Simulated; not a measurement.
# S4Ce4F4, PBE: a self-consistent calculation at fixed positions

Program: an electronic-structure code (development build), plane waves with its own PAW datasets. The cell is strained, with displaced atoms. It was generated, and needn't be a real material.

## Input

Lengths are in Å, energies in eV and positions fractional. Keys for the starting density, mixing and convergence are left out.

```yaml
crystal:
  lattice:
    - [8.127135, -0.14374, 0.031515]
    - [-0.07187, 4.219334, 0.002766]
    - [0.027417, 0.004813, 7.237942]
  atoms:
    - { symbol: S, position: [0.128231, 0.254289, 0.644336] }
    - { symbol: S, position: [0.627397, 0.234915, 0.646827] }
    - { symbol: S, position: [0.378577, 0.750376, 0.360755] }
    - { symbol: S, position: [0.875329, 0.758579, 0.340852] }
    - { symbol: Ce, position: [0.122169, 0.259028, 0.241812] }
    - { symbol: Ce, position: [0.646773, 0.248072, 0.229722] }
    - { symbol: Ce, position: [0.376384, 0.767147, 0.782337] }
    - { symbol: Ce, position: [0.872389, 0.733496, 0.787617] }
    - { symbol: F, position: [0.37111, 0.273214, 0.003635] }
    - { symbol: F, position: [0.881778, 0.232767, 0.981844] }
    - { symbol: F, position: [0.120234, 0.754431, 0.005951] }
    - { symbol: F, position: [0.621061, 0.768647, 0.001945] }
kpoints:
  mp_grid: { grid: [3, 4, 3], shift: [0.5, 0.5, 0.5] }
magnetization:
  spin_polarized: false
scf:
  occupations: { method: fermi_dirac }
  lower_state_search: "off"
hamiltonian:
  pseudopotentials: { kind: paw }
  xc: pbe
basis:
  ecutwfc: 420
```

## Result

- Free energy: -33166.8555 eV per cell, -2763.9046 eV per atom (its zero depends on the PAW datasets)
- Energy extrapolated to zero smearing: -33166.2202 eV per cell
- Valence electrons: 100
- k-points at the start of the run: 18
- Spin: not polarised

Electrons near each atom are the smooth valence density's integral over a sphere (radii in Å: S 1.32, Ce 1.40, F 0.96). The spheres may overlap, only waves up to 11 Å⁻¹ are summed, and the values aren't ionic charges.

| Atom | Electrons |
|---|---|
| S 1 | 5.30 |
| S 2 | 5.30 |
| S 3 | 5.27 |
| S 4 | 5.35 |
| Ce 5 | 9.16 |
| Ce 6 | 9.16 |
| Ce 7 | 9.14 |
| Ce 8 | 9.15 |
| F 9 | 6.68 |
| F 10 | 6.70 |
| F 11 | 6.69 |
| F 12 | 6.69 |

Long-wave Fourier components of the smooth valence density, as the integral over the cell of the density times exp(-iG·r), in electrons:

| h k l | d, Å | Re | Im |
|---|---|---|---|
| 1 0 0 | 8.123 | 1.22 | 0.94 |
| 0 0 1 | 7.238 | 20.0 | -0.23 |
| 1 0 1 | 5.425 | 0.76 | -0.10 |
| 1 0 -1 | 5.383 | 0.22 | 1.71 |
| 0 1 0 | 4.217 | 0.90 | -0.02 |
| 2 0 0 | 4.062 | -0.89 | 0.23 |
| 1 -1 0 | 3.797 | -0.93 | 2.44 |
| 1 1 0 | 3.691 | -0.49 | 0.17 |
| 0 1 1 | 3.646 | -11.0 | 2.18 |
| 0 1 -1 | 3.642 | 11.7 | 1.37 |
| 0 0 2 | 3.619 | -2.90 | 3.32 |
| 2 0 1 | 3.554 | -11.8 | 2.64 |
| 2 0 -1 | 3.530 | 13.1 | 0.63 |
| 1 -1 1 | 3.366 | 1.47 | -0.26 |

This state isn't known to be the ground state. Spin polarisation was switched off, and a magnetic state may lie much lower.
